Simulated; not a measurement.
# O2S2La2Cu2, a composed functional: a self-consistent calculation at fixed positions

Program: an electronic-structure code (development build), plane waves with its own PAW datasets. The cell is strained, with displaced atoms. It was generated, and needn't be a real material.

## Input

Lengths are in Å, energies in eV and positions fractional. Keys for the starting density, mixing and convergence are left out.

```yaml
crystal:
  lattice:
    - [3.894107, -0.042828, 0.027261]
    - [-0.042828, 3.841947, -0.114278]
    - [0.058102, -0.243567, 8.278688]
  atoms:
    - { symbol: O, position: [0.234737, 0.668989, 0.99717] }
    - { symbol: O, position: [0.706997, 0.338504, 0.99498] }
    - { symbol: S, position: [0.297036, 0.284276, 0.697375] }
    - { symbol: S, position: [0.720089, 0.707483, 0.365916] }
    - { symbol: La, position: [0.21795, 0.26274, 0.162659] }
    - { symbol: La, position: [0.744303, 0.734137, 0.833607] }
    - { symbol: Cu, position: [0.260891, 0.776739, 0.509839] }
    - { symbol: Cu, position: [0.691828, 0.251099, 0.505532] }
kpoints:
  mp_grid: { grid: [3, 3, 2], shift: [0, 0, 0] }
magnetization:
  spin_polarized: false
scf:
  occupations: { method: fermi_dirac, width: 0.0473 }
hamiltonian:
  pseudopotentials: { kind: paw }
  xc: { exchange: pbe, correlation: pbe, exx: { coeff: 0.191 } }
basis:
  ecutwfc: 420
```

## Result

The hybrid ran on the mesh above. Its free energy and density were then corrected to a 5×5×2 mesh, by adding the change that a PBE run showed between the two meshes.

- Free energy: -28703.1582 eV per cell, -3587.8948 eV per atom (its zero depends on the PAW datasets)
- Valence electrons: 84
- k-points at the start of the run: 10
- Spin: not polarised

Electrons near each atom are the smooth valence density's integral over a sphere (radii in Å: O 0.95, S 1.32, La 1.40, Cu 1.40). The spheres may overlap, only waves up to 11 Å⁻¹ are summed, and the values aren't ionic charges.

| Atom | Electrons |
|---|---|
| O 1 | 5.77 |
| O 2 | 5.79 |
| S 3 | 5.60 |
| S 4 | 5.69 |
| La 5 | 8.31 |
| La 6 | 8.48 |
| Cu 7 | 18.90 |
| Cu 8 | 19.07 |

Long-wave Fourier components of the smooth valence density, as the integral over the cell of the density times exp(-iG·r), in electrons:

| h k l | d, Å | Re | Im |
|---|---|---|---|
| 0 0 1 | 8.267 | -20.4 | 3.30 |
| 0 0 2 | 4.134 | 33.7 | -1.25 |
| 1 0 0 | 3.893 | -8.60 | -0.96 |
| 0 1 0 | 3.836 | -5.51 | -0.14 |
| 0 1 -1 | 3.561 | -3.59 | -0.75 |
| 1 0 1 | 3.540 | 4.12 | -2.17 |
| 1 0 -1 | 3.505 | 9.79 | 1.47 |
| 0 1 1 | 3.404 | -10.5 | -0.80 |
| 0 1 -2 | 2.898 | 8.28 | 2.17 |
| 1 0 2 | 2.853 | -17.7 | -0.01 |
| 1 0 -2 | 2.816 | 4.45 | 0.67 |
| 1 -1 0 | 2.762 | -22.6 | -7.63 |
| 0 0 3 | 2.756 | -22.3 | 1.81 |
| 0 1 2 | 2.733 | -9.91 | 0.35 |

This state isn't known to be the ground state.
